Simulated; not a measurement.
# VO, PBE: a self-consistent calculation at fixed positions

Program: an electronic-structure code (development build), plane waves with its own PAW datasets. The system is an isolated atom, molecule or cluster in a periodic box.

## Input

Lengths are in Å, energies in eV and positions fractional. Keys for the starting density, mixing and convergence are left out.

```yaml
crystal:
  lattice:
    - [8.939434, 0.0, 0.0]
    - [0.0, 7.543068, 0.0]
    - [0.0, 0.0, 8.546691]
  atoms:
    - { symbol: V, position: [0.338734, 0.747655, 0.440023] }
    - { symbol: O, position: [0.219592, 0.752483, 0.657903] }
kpoints:
  mp_grid: { grid: [1, 1, 1], shift: [0.0, 0.0, 0.0] }
magnetization:
  spin_polarized: false
scf:
  occupations: { method: fermi_dirac }
  lower_state_search: "off"
hamiltonian:
  pseudopotentials: { kind: paw }
  xc: pbe
basis:
  ecutwfc: 420
```

## Result

- Free energy: -3471.7996 eV per cell, -1735.8998 eV per atom (its zero depends on the PAW datasets)
- Energy extrapolated to zero smearing: -3471.5738 eV per cell
- Valence electrons: 19
- k-points at the start of the run: 1
- Spin: not polarised

Electrons near each atom are the smooth valence density's integral over a sphere (radii in Å: V 1.40, O 0.95). The spheres may overlap, only waves up to 11 Å⁻¹ are summed, and the values aren't ionic charges.

| Atom | Electrons |
|---|---|
| V 1 | 11.50 |
| O 2 | 5.28 |

Long-wave Fourier components of the smooth valence density, as its integral over the cell times exp(-iG·r), in electrons:

| h k l | d, Å | Re | Im |
|---|---|---|---|
| 1 0 0 | 8.939 | -5.01 | -16.1 |
| 0 0 1 | 8.547 | -14.4 | 0.95 |
| 0 1 0 | 7.543 | -0.07 | 17.5 |
| 1 0 1 | 6.178 | 6.26 | 15.0 |
| 1 0 -1 | 6.178 | 3.44 | 9.02 |
| 1 1 0 | 5.765 | 15.0 | -4.57 |
| 1 -1 0 | 5.765 | -14.8 | 4.66 |
| 0 1 1 | 5.655 | -0.83 | -13.2 |
| 0 1 -1 | 5.655 | 1.03 | -13.4 |
| 1 1 1 | 4.779 | -13.9 | 5.76 |
| 1 1 -1 | 4.779 | -8.60 | 3.11 |
| 1 -1 1 | 4.779 | 14.0 | -5.93 |
| 1 -1 -1 | 4.779 | 8.21 | -3.23 |
| 2 0 0 | 4.470 | -9.53 | 7.06 |

This state isn't known to be the ground state.
